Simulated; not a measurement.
# Au2Br6Pb2, PBE with spin-orbit coupling: a self-consistent calculation at fixed positions

Program: an electronic-structure code (development build), plane waves with its own PAW datasets. The cell is a known structure type with other elements put in, at an estimated volume. It was generated, and needn't be a real material.

## Input

Lengths are in Å, energies in eV and positions fractional. Keys for the starting density, mixing and convergence are left out.

```yaml
crystal:
  lattice:
    - [0.0, 7.615659, 0.0]
    - [7.615659, 0.0, 0.0]
    - [3.80783, 3.80783, -5.549355]
  atoms:
    - { symbol: Au, position: [0.0, 0.0, 0.0] }
    - { symbol: Au, position: [0.5, 0.5, 0.0] }
    - { symbol: Br, position: [0.222, 0.222, 0.0] }
    - { symbol: Br, position: [0.222, 0.778, 0.0] }
    - { symbol: Br, position: [0.778, 0.778, 0.0] }
    - { symbol: Br, position: [0.778, 0.222, 0.0] }
    - { symbol: Br, position: [0.7122, 0.7122, 0.5756] }
    - { symbol: Br, position: [0.2878, 0.2878, 0.4244] }
    - { symbol: Pb, position: [0.75, 0.25, 0.5] }
    - { symbol: Pb, position: [0.25, 0.75, 0.5] }
kpoints:
  mp_grid: { grid: [3, 3, 3], shift: [0.0, 0.0, 0.0] }
magnetization:
  noncollinear: true
  spin_orbit: true
scf:
  occupations: { method: methfessel_paxton, width: 0.1234 }
hamiltonian:
  pseudopotentials: { kind: paw_fr }
  xc: pbe
basis:
  ecutwfc: 420
```

## Result

- Free energy: -66966.2318 eV per cell, -6696.6232 eV per atom (its zero depends on the PAW datasets)
- Energy extrapolated to zero smearing: -66966.2259 eV per cell
- Valence electrons: 108
- k-points at the start of the run: 6
- Spin: spinor wavefunctions, with every site's spin moment under 0.01 μB

Electrons near each atom are the smooth valence density's integral over a sphere (radii in Å: Au 1.40, Br 1.40, Pb 1.40). The spheres may overlap, only waves up to 11 Å⁻¹ are summed, and the values aren't ionic charges.

| Atom | Electrons |
|---|---|
| Au 1 | 18.10 |
| Au 2 | 17.93 |
| Br 3 | 6.13 |
| Br 4 | 6.13 |
| Br 5 | 6.13 |
| Br 6 | 6.13 |
| Br 7 | 6.15 |
| Br 8 | 6.15 |
| Pb 9 | 11.79 |
| Pb 10 | 11.79 |

Long-wave Fourier components of the smooth valence density, as its integral over the cell times exp(-iG·r), in electrons:

| h k l | d, Å | Re | Im |
|---|---|---|---|
| 0 1 0 | 6.279 | 1.24 | 0.00 |
| 0 1 1 | 6.279 | 1.24 | 0.00 |
| 1 0 0 | 6.279 | 1.24 | 0.00 |
| 1 0 1 | 6.279 | 1.24 | 0.00 |
| 0 0 1 | 5.549 | 22.1 | 0.00 |
| 1 1 1 | 5.385 | 21.4 | 0.00 |
| 1 -1 0 | 5.385 | 21.4 | 0.00 |
| 1 1 0 | 3.865 | 39.4 | 0.00 |
| 1 1 2 | 3.865 | 39.4 | 0.00 |
| 1 -1 1 | 3.865 | 39.4 | 0.00 |
| 1 -1 -1 | 3.865 | 39.4 | 0.00 |
| 0 2 1 | 3.808 | 38.7 | 0.00 |
| 2 0 1 | 3.808 | 38.7 | 0.00 |
| 0 1 2 | 3.328 | 6.71 | 0.00 |

A later search on this cell and these settings reached a state 11 meV per atom lower, so the state above isn't the ground state.
